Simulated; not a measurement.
# S8CuFeCr4, r2SCAN: a self-consistent calculation at fixed positions

Program: an electronic-structure code (development build), plane waves with its own PAW datasets. The cell is strained, with displaced atoms. It was generated, and needn't be a real material.

## Input

Lengths are in Å, energies in eV and positions fractional. Keys for the starting density, mixing and convergence are left out.

```yaml
crystal:
  lattice:
    - [-0.273836, 4.963941, 4.983175]
    - [4.598105, -0.135611, 4.844951]
    - [4.643212, 4.870823, -0.180718]
  atoms:
    - { symbol: S, position: [0.584582, 0.605506, 0.640927] }
    - { symbol: S, position: [0.202364, 0.604529, 0.576742] }
    - { symbol: S, position: [0.59668, 0.595315, 0.198866] }
    - { symbol: S, position: [0.643377, 0.149792, 0.618036] }
    - { symbol: S, position: [0.164021, 0.123035, 0.13495] }
    - { symbol: S, position: [0.639378, 0.0796, 0.142001] }
    - { symbol: S, position: [0.151411, 0.136931, 0.598356] }
    - { symbol: S, position: [0.139126, 0.602039, 0.160335] }
    - { symbol: Cu, position: [0.757939, 0.73065, 0.75375] }
    - { symbol: Fe, position: [0.004391, 0.018104, 0.990592] }
    - { symbol: Cr, position: [0.37928, 0.320651, 0.361694] }
    - { symbol: Cr, position: [0.85023, 0.375702, 0.411285] }
    - { symbol: Cr, position: [0.37433, 0.397303, 0.863917] }
    - { symbol: Cr, position: [0.379727, 0.871555, 0.372282] }
kpoints:
  mp_grid: { grid: [3, 3, 3], shift: [0.5, 0.5, 0.5] }
magnetization:
  spin_polarized: false
scf:
  occupations: { method: fermi_dirac }
  lower_state_search: "off"
hamiltonian:
  pseudopotentials: { kind: paw }
  xc: r2scan
basis:
  ecutwfc: 500
```

## Result

- Free energy: -31897.1458 eV per cell, -2278.3676 eV per atom (its zero depends on the PAW datasets)
- Energy extrapolated to zero smearing: -31896.8247 eV per cell
- Valence electrons: 139
- k-points at the start of the run: 14
- Spin: not polarised

Electrons near each atom are the smooth valence density's integral over a sphere (radii in Å: S 1.32, Cu 1.40, Fe 1.40, Cr 1.40). The spheres may overlap, only waves up to 11 Å⁻¹ are summed, and the values aren't ionic charges.

| Atom | Electrons |
|---|---|
| S 1 | 5.72 |
| S 2 | 5.51 |
| S 3 | 5.53 |
| S 4 | 5.49 |
| S 5 | 5.49 |
| S 6 | 5.55 |
| S 7 | 5.67 |
| S 8 | 5.44 |
| Cu 9 | 18.39 |
| Fe 10 | 15.82 |
| Cr 11 | 13.92 |
| Cr 12 | 13.66 |
| Cr 13 | 13.70 |
| Cr 14 | 14.02 |

Long-wave Fourier components of the smooth valence density, as the integral over the cell of the density times exp(-iG·r), in electrons:

| h k l | d, Å | Re | Im |
|---|---|---|---|
| 1 0 0 | 5.870 | -8.50 | -2.36 |
| 0 0 1 | 5.717 | -8.50 | -1.12 |
| 0 1 0 | 5.647 | -4.87 | -4.18 |
| 1 1 1 | 5.440 | -0.88 | 6.39 |
| 1 1 0 | 4.996 | -0.76 | -3.43 |
| 1 0 1 | 4.981 | -2.96 | 1.87 |
| 0 1 1 | 4.746 | -1.51 | -3.49 |
| 1 0 -1 | 3.560 | 30.1 | -4.44 |
| 0 1 -1 | 3.547 | 27.8 | 7.15 |
| 1 -1 0 | 3.520 | 27.7 | -1.93 |
| 2 1 1 | 3.508 | 29.4 | -7.54 |
| 1 1 2 | 3.357 | 28.3 | -6.49 |
| 1 2 1 | 3.333 | 29.4 | -7.71 |
| 2 1 0 | 3.060 | 24.2 | -23.9 |

This state isn't known to be the ground state. Spin polarisation was switched off, and a magnetic state may lie much lower.
